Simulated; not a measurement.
# Y4F4Se4, r2SCAN: a self-consistent calculation at fixed positions

Program: an electronic-structure code (development build), plane waves with its own PAW datasets. The cell is a known structure type with other elements put in, at an estimated volume. It was generated, and needn't be a real material.

## Input

Lengths are in Å, energies in eV and positions fractional. Keys for the starting density, mixing and convergence are left out.

```yaml
crystal:
  lattice:
    - [4.144791, 0.0, 0.0]
    - [-2.072395, 3.589499, 0.0]
    - [0.0, 0.0, 17.033233]
  atoms:
    - { symbol: "Y", position: [0.0, 0.0, 0.0] }
    - { symbol: "Y", position: [0.0, 0.0, 0.5] }
    - { symbol: F, position: [0.0, 0.0, 0.25] }
    - { symbol: F, position: [0.0, 0.0, 0.75] }
    - { symbol: "Y", position: [0.3333, 0.6667, 0.25] }
    - { symbol: "Y", position: [0.6666, 0.3333, 0.75] }
    - { symbol: F, position: [0.3333, 0.6667, 0.75] }
    - { symbol: F, position: [0.6666, 0.3333, 0.25] }
    - { symbol: Se, position: [0.3333, 0.6667, 0.0852] }
    - { symbol: Se, position: [0.6666, 0.3333, 0.5852] }
    - { symbol: Se, position: [0.3333, 0.6667, 0.4148] }
    - { symbol: Se, position: [0.6667, 0.3334, 0.9148] }
kpoints:
  mp_grid: { grid: [5, 5, 1], shift: [0.0, 0.0, 0.0] }
magnetization:
  spin_polarized: false
scf:
  occupations: { method: fermi_dirac }
  lower_state_search: "off"
hamiltonian:
  pseudopotentials: { kind: paw }
  xc: r2scan
basis:
  ecutwfc: 500
```

## Result

- Free energy: -40616.7399 eV per cell, -3384.7283 eV per atom (its zero depends on the PAW datasets)
- Energy extrapolated to zero smearing: -40616.7399 eV per cell
- Valence electrons: 136
- k-points at the start of the run: 13
- Spin: not polarised

Electrons near each atom are the smooth valence density's integral over a sphere (radii in Å: Y 1.40, F 0.96, Se 1.40). The spheres may overlap, only waves up to 11 Å⁻¹ are summed, and the values aren't ionic charges.

| Atom | Electrons |
|---|---|
| Y 1 | 8.84 |
| Y 2 | 8.84 |
| F 3 | 6.76 |
| F 4 | 6.76 |
| Y 5 | 8.65 |
| Y 6 | 8.65 |
| F 7 | 6.76 |
| F 8 | 6.76 |
| Se 9 | 15.28 |
| Se 10 | 15.28 |
| Se 11 | 15.28 |
| Se 12 | 15.28 |

Long-wave Fourier components of the smooth valence density, as the integral over the cell of the density times exp(-iG·r), in electrons:

| h k l | d, Å | Re | Im |
|---|---|---|---|
| 0 0 2 | 8.517 | 1.94 | 0.00 |
| 0 0 4 | 4.258 | 25.1 | 0.00 |
| 0 1 0 | 3.590 | -12.2 | 0.00 |
| 1 0 0 | 3.590 | -12.2 | -0.01 |
| 1 -1 0 | 3.590 | -12.2 | -0.01 |
| 0 1 1 | 3.512 | 21.5 | 0.00 |
| 0 1 -1 | 3.512 | -21.5 | 0.01 |
| 1 0 1 | 3.512 | -21.5 | 0.00 |
| 1 0 -1 | 3.512 | 21.5 | 0.01 |
| 1 -1 1 | 3.512 | 21.5 | 0.01 |
| 1 -1 -1 | 3.512 | -21.5 | -0.01 |
| 0 1 2 | 3.308 | 0.25 | 0.00 |
| 0 1 -2 | 3.308 | 0.26 | 0.01 |
| 1 0 2 | 3.308 | 0.26 | 0.01 |

This state isn't known to be the ground state.
